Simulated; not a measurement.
# S6Rb4, r2SCAN0: a self-consistent calculation at fixed positions

Program: an electronic-structure code (development build), plane waves with its own PAW datasets. The cell is strained, with displaced atoms. It was generated, and needn't be a real material.

## Input

Lengths are in Å, energies in eV and positions fractional. Keys for the starting density, mixing and convergence are left out.

```yaml
crystal:
  lattice:
    - [3.696386, 5.085275, -0.032893]
    - [3.791793, -5.154363, -0.094946]
    - [0.132195, -0.046466, -7.641768]
  atoms:
    - { symbol: S, position: [0.061683, 0.381469, 0.151865] }
    - { symbol: S, position: [0.939664, 0.613358, 0.650394] }
    - { symbol: S, position: [0.616448, 0.939561, 0.15126] }
    - { symbol: S, position: [0.386244, 0.058341, 0.649415] }
    - { symbol: Rb, position: [0.569807, 0.430118, 0.315327] }
    - { symbol: Rb, position: [0.427571, 0.56846, 0.815081] }
    - { symbol: Rb, position: [0.109933, 0.897586, 0.03868] }
    - { symbol: Rb, position: [0.893423, 0.1044, 0.536802] }
    - { symbol: S, position: [0.797818, 0.203338, 0.000236] }
    - { symbol: S, position: [0.207797, 0.792215, 0.501422] }
kpoints:
  mp_grid: { grid: [2, 2, 2], shift: [0, 0, 0] }
magnetization:
  spin_polarized: false
scf:
  occupations: { method: fermi_dirac }
hamiltonian:
  pseudopotentials: { kind: paw }
  xc: r2scan0
basis:
  ecutwfc: 500
```

## Result

The hybrid ran on the mesh above. Its free energy and density were then corrected to a 3×3×3 mesh, by adding the change that an r2SCAN run showed between the two meshes.

- Free energy: -18553.9709 eV per cell, -1855.3971 eV per atom (its zero depends on the PAW datasets)
- Valence electrons: 72
- k-points at the start of the run: 8
- Spin: not polarised

Electrons near each atom are the smooth valence density's integral over a sphere (radii in Å: S 1.32, Rb 1.40). The spheres may overlap, only waves up to 11 Å⁻¹ are summed, and the values aren't ionic charges.

| Atom | Electrons |
|---|---|
| S 1 | 5.41 |
| S 2 | 5.46 |
| S 3 | 5.46 |
| S 4 | 5.40 |
| Rb 5 | 7.46 |
| Rb 6 | 7.47 |
| Rb 7 | 7.49 |
| Rb 8 | 7.49 |
| S 9 | 5.55 |
| S 10 | 5.55 |

Long-wave Fourier components of the smooth valence density, as its integral over the cell times exp(-iG·r), in electrons:

| h k l | d, Å | Re | Im |
|---|---|---|---|
| 0 0 1 | 7.638 | -0.12 | -0.11 |
| 0 1 0 | 6.095 | 3.10 | -0.15 |
| 1 0 0 | 5.990 | 2.84 | -0.25 |
| 1 -1 0 | 5.119 | -4.46 | 0.41 |
| 0 1 1 | 4.847 | -5.16 | -0.29 |
| 1 0 1 | 4.761 | 5.30 | -0.30 |
| 0 1 -1 | 4.685 | 5.37 | 0.06 |
| 1 0 -1 | 4.667 | -5.03 | -0.28 |
| 1 -1 -1 | 4.275 | -0.52 | 5.45 |
| 1 -1 1 | 4.229 | 0.97 | 4.89 |
| 0 0 2 | 3.819 | 4.64 | -11.0 |
| 1 1 0 | 3.742 | 14.3 | -0.17 |
| 1 1 1 | 3.407 | -0.11 | -0.23 |
| 1 1 -1 | 3.316 | 0.19 | -0.21 |

This state isn't known to be the ground state.
